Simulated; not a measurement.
# F6PdZn, revPBE +U: a self-consistent calculation at fixed positions

Program: an electronic-structure code (development build), plane waves with its own PAW datasets. The cell is strained, with displaced atoms. It was generated, and needn't be a real material.

## Input

Lengths are in Å, energies in eV and positions fractional. Keys for the starting density, mixing and convergence are left out.

```yaml
crystal:
  lattice:
    - [2.507573, 4.417195, -0.0529]
    - [-2.477716, 4.399957, 0.037083]
    - [-0.092906, -2.947469, 4.648874]
  atoms:
    - { symbol: F, position: [0.248219, 0.628323, 0.777923] }
    - { symbol: F, position: [0.907131, 0.242152, 0.772187] }
    - { symbol: F, position: [0.616332, 0.903849, 0.770252] }
    - { symbol: F, position: [0.751917, 0.387797, 0.228831] }
    - { symbol: F, position: [0.086316, 0.757482, 0.220394] }
    - { symbol: F, position: [0.373986, 0.110352, 0.236279] }
    - { symbol: Pd, position: [0.999546, 0.997905, 0.003219] }
    - { symbol: Zn, position: [0.49055, 0.497647, 0.492246] }
kpoints:
  mp_grid: { grid: [5, 4, 4], shift: [0.0, 0.5, 0.0] }
magnetization:
  spin_polarized: true
scf:
  occupations: { method: fermi_dirac }
hamiltonian:
  pseudopotentials: { kind: paw }
  xc: revpbe
  hubbard:
    projectors: all-electron-ortho-atomic
    sites: [{ species: Pd, l: d, u_eff: 1.26 }]
    double_counting: amf
basis:
  ecutwfc: 420
```

## Result

- Free energy: -15157.1705 eV per cell, -1894.6463 eV per atom (its zero depends on the PAW datasets)
- Energy extrapolated to zero smearing: -15157.1705 eV per cell
- Valence electrons: 72
- k-points at the start of the run: 40
- Spin: collinear, with every site's spin moment under 0.01 μB

Electrons near each atom are the smooth valence density's integral over a sphere (radii in Å: F 0.96, Pd 1.40, Zn 1.40). The spheres may overlap, only waves up to 11 Å⁻¹ are summed, and the values aren't ionic charges.

| Atom | Electrons |
|---|---|
| F 1 | 6.71 |
| F 2 | 6.72 |
| F 3 | 6.70 |
| F 4 | 6.69 |
| F 5 | 6.76 |
| F 6 | 6.72 |
| Pd 7 | 18.26 |
| Zn 8 | 11.18 |

Eigenvalues of the Hubbard occupation matrices (spin up; spin down):

- Pd 7 4d: 0.47 0.48 0.98 0.98 0.98; 0.47 0.48 0.98 0.98 0.98

Long-wave Fourier components of the smooth valence density, as its integral over the cell times exp(-iG·r), in electrons:

| h k l | d, Å | Re | Im |
|---|---|---|---|
| 0 0 1 | 4.641 | 9.88 | -0.78 |
| 1 1 -1 | 4.207 | 5.72 | -0.05 |
| 0 1 0 | 4.166 | 5.63 | 0.04 |
| 1 0 0 | 4.114 | 5.80 | -0.56 |
| 1 0 -1 | 3.745 | 25.5 | 0.49 |
| 1 1 0 | 3.719 | 25.0 | 0.78 |
| 0 1 -1 | 3.627 | 25.0 | -0.02 |
| 0 1 1 | 2.752 | 15.2 | 1.62 |
| 1 1 -2 | 2.736 | 16.0 | 0.93 |
| 1 0 1 | 2.675 | 16.4 | 0.21 |
| 2 1 -1 | 2.539 | 3.00 | 0.90 |
| 1 2 -1 | 2.524 | 2.17 | 1.18 |
| 1 -1 0 | 2.491 | 4.16 | -0.31 |
| 1 0 -2 | 2.381 | 0.91 | 1.30 |

This state isn't known to be the ground state.
